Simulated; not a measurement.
# Ni2Si6Dy2, PBE +U: a self-consistent calculation at fixed positions

Program: an electronic-structure code (development build), plane waves with its own PAW datasets. The cell is a known structure type with other elements put in, at an estimated volume. It was generated, and needn't be a real material.

## Input

Lengths are in Å, energies in eV and positions fractional. Keys for the starting density, mixing and convergence are left out.

```yaml
crystal:
  lattice:
    - [-4.03529206, 0.0, 0.0]
    - [0.0, -3.97189421, 0.0]
    - [0.0, 1.98594761, 10.54509326]
  atoms:
    - { symbol: Ni, position: [0.5, 0.6141, 0.2282], spin: 2.0 }
    - { symbol: Si, position: [0.0, 0.5621, 0.1242] }
    - { symbol: Dy, position: [0.0, 0.1664, 0.3328], spin: 5.0 }
    - { symbol: Si, position: [0.5, 0.0585, 0.117] }
    - { symbol: Si, position: [0.5, 0.2855, 0.571] }
    - { symbol: Ni, position: [0.5, 0.3935, 0.787], spin: 2.0 }
    - { symbol: Si, position: [0.5, 0.724, 0.448] }
    - { symbol: Dy, position: [0.0, 0.8275, 0.655], spin: 5.0 }
    - { symbol: Si, position: [0.0, 0.4457, 0.8914] }
    - { symbol: Si, position: [0.5, 0.9398, 0.8796] }
kpoints:
  mp_grid: { grid: [5, 5, 2], shift: [0.0, 0.0, 0.0] }
magnetization:
  spin_polarized: true
scf:
  occupations: { method: fermi_dirac }
  lower_state_search: full
hamiltonian:
  pseudopotentials: { kind: paw }
  xc: pbe
  hubbard:
    projectors: all-electron-ortho-atomic
    sites:
      - { species: Dy, l: f, u_eff: 6.7 }
      - { species: Ni, l: d, u_eff: 2.7 }
basis:
  ecutwfc: 420
```

## Result

- Free energy: -36707.6296 eV per cell, -3670.7630 eV per atom (its zero depends on the PAW datasets)
- Energy extrapolated to zero smearing: -36707.5852 eV per cell
- Valence electrons: 100
- k-points at the start of the run: 26 (the crystal's symmetry wasn't imposed)
- Spin: collinear
- Total spin moment of the cell: about 0.0 μB

Electrons near each atom are the smooth valence density's integral over a sphere (radii in Å: Ni 1.38, Si 1.40, Dy 1.40). The spheres may overlap, only waves up to 11 Å⁻¹ are summed, and the values aren't ionic charges. The spin moments are the program's own, from other spheres that don't overlap.

| Atom | Electrons | Spin moment, μB |
|---|---|---|
| Ni 1 | 18.26 | 0.00 |
| Si 2 | 3.46 | 0.00 |
| Dy 3 | 17.77 | 5.06 |
| Si 4 | 3.38 | 0.00 |
| Si 5 | 3.61 | 0.01 |
| Ni 6 | 18.36 | 0.01 |
| Si 7 | 3.59 | -0.01 |
| Dy 8 | 17.81 | -5.06 |
| Si 9 | 3.38 | 0.00 |
| Si 10 | 3.52 | 0.00 |

Long-wave Fourier components of the smooth valence density, as its integral over the cell times exp(-iG·r), in electrons:

| h k l | d, Å | Re | Im |
|---|---|---|---|
| 0 0 1 | 10.545 | -9.75 | -0.89 |
| 0 0 2 | 5.272 | -40.1 | 1.27 |
| 1 0 0 | 4.035 | -4.78 | 0.00 |
| 0 1 -1 | 3.903 | -9.88 | -0.97 |
| 0 1 0 | 3.903 | -9.88 | 0.97 |
| 1 0 1 | 3.769 | -17.5 | -0.69 |
| 1 0 -1 | 3.769 | -17.5 | 0.69 |
| 0 0 3 | 3.515 | 7.20 | 5.83 |
| 0 1 -2 | 3.458 | -11.6 | 2.64 |
| 0 1 1 | 3.458 | -11.6 | -2.64 |
| 1 0 2 | 3.204 | 13.0 | -3.24 |
| 1 0 -2 | 3.204 | 13.0 | 3.24 |
| 0 1 -3 | 2.892 | 37.4 | 1.51 |
| 0 1 2 | 2.892 | 37.4 | -1.52 |

This state isn't known to be the ground state. An open f shell has many self-consistent states, and a run often ends in a higher one.
